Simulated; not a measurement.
# Pb8Sr4Al7, BLYP: a self-consistent calculation at fixed positions

Program: an electronic-structure code (development build), plane waves with its own PAW datasets. The cell is a crystal's, with a point defect. It was generated, and needn't be a real material.

## Input

Lengths are in Å, energies in eV and positions fractional. Keys for the starting density, mixing and convergence are left out.

```yaml
crystal:
  lattice:
    - [-0.021445, 8.945318, 0.001942]
    - [9.026389, -0.021445, 0.008666]
    - [2.2458, 2.22975, -5.63679]
  atoms:
    - { symbol: Pb, position: [0.200698, 0.183946, 0.223385] }
    - { symbol: Pb, position: [0.217814, 0.694961, 0.24238] }
    - { symbol: Pb, position: [0.696079, 0.182765, 0.234272] }
    - { symbol: Pb, position: [0.675354, 0.693805, 0.240096] }
    - { symbol: Pb, position: [0.284988, 0.287447, 0.781563] }
    - { symbol: Pb, position: [0.26494, 0.783163, 0.795242] }
    - { symbol: Pb, position: [0.810223, 0.328319, 0.744221] }
    - { symbol: Pb, position: [0.792556, 0.834306, 0.746844] }
    - { symbol: Sr, position: [0.999998, 0.015401, 0.9906] }
    - { symbol: Sr, position: [0.003847, 0.484345, 0.977379] }
    - { symbol: Sr, position: [0.523243, 0.01944, 0.9978] }
    - { symbol: Sr, position: [0.493732, 0.49813, 0.007391] }
    - { symbol: Al, position: [0.352098, 0.129468, 0.500313] }
    - { symbol: Al, position: [0.869617, 0.13225, 0.510937] }
    - { symbol: Al, position: [0.897987, 0.642481, 0.468149] }
    - { symbol: Al, position: [0.134103, 0.382744, 0.46456] }
    - { symbol: Al, position: [0.150642, 0.876776, 0.4753] }
    - { symbol: Al, position: [0.623559, 0.3617, 0.498924] }
    - { symbol: Al, position: [0.6085, 0.896617, 0.502461] }
kpoints:
  mp_grid: { grid: [2, 2, 3], shift: [0.5, 0.5, 0.0] }
magnetization:
  spin_polarized: false
scf:
  occupations: { method: methfessel_paxton, width: 0.0623 }
  lower_state_search: "off"
hamiltonian:
  pseudopotentials: { kind: paw }
  xc: blyp
basis:
  ecutwfc: 420
```

## Result

- Free energy: -113480.4943 eV per cell, -5972.6576 eV per atom (its zero depends on the PAW datasets)
- Energy extrapolated to zero smearing: -113480.4929 eV per cell
- Valence electrons: 173
- k-points at the start of the run: 6
- Spin: not polarised

Electrons near each atom are the smooth valence density's integral over a sphere (radii in Å: Pb 1.40, Sr 1.40, Al 1.40). The spheres may overlap, only waves up to 11 Å⁻¹ are summed, and the values aren't ionic charges.

| Atom | Electrons |
|---|---|
| Pb 1 | 12.59 |
| Pb 2 | 12.46 |
| Pb 3 | 12.51 |
| Pb 4 | 12.29 |
| Pb 5 | 12.51 |
| Pb 6 | 12.41 |
| Pb 7 | 12.48 |
| Pb 8 | 12.43 |
| Sr 9 | 8.14 |
| Sr 10 | 8.12 |
| Sr 11 | 8.15 |
| Sr 12 | 8.09 |
| Al 13 | 2.24 |
| Al 14 | 2.29 |
| Al 15 | 2.12 |
| Al 16 | 2.20 |
| Al 17 | 2.29 |
| Al 18 | 2.14 |
| Al 19 | 2.21 |

Long-wave Fourier components of the smooth valence density, as its integral over the cell times exp(-iG·r), in electrons:

| h k l | d, Å | Re | Im |
|---|---|---|---|
| 0 1 0 | 8.386 | 3.76 | -4.34 |
| 1 0 0 | 8.317 | 2.21 | -0.80 |
| 1 -1 0 | 6.369 | -1.07 | 3.54 |
| 0 1 1 | 5.772 | 1.01 | -2.45 |
| 1 0 1 | 5.755 | -3.32 | 1.49 |
| 0 0 1 | 5.639 | 26.2 | -0.06 |
| 1 1 0 | 5.530 | 0.13 | 0.41 |
| 1 1 1 | 5.522 | -0.61 | -2.24 |
| 1 -1 1 | 4.224 | 2.19 | 1.93 |
| 1 -1 -1 | 4.220 | -0.66 | 3.58 |
| 0 2 0 | 4.193 | -32.0 | -2.22 |
| 0 2 1 | 4.187 | -33.9 | -2.02 |
| 2 0 0 | 4.158 | -40.4 | -8.76 |
| 2 0 1 | 4.157 | -23.4 | -3.96 |

This state isn't known to be the ground state.
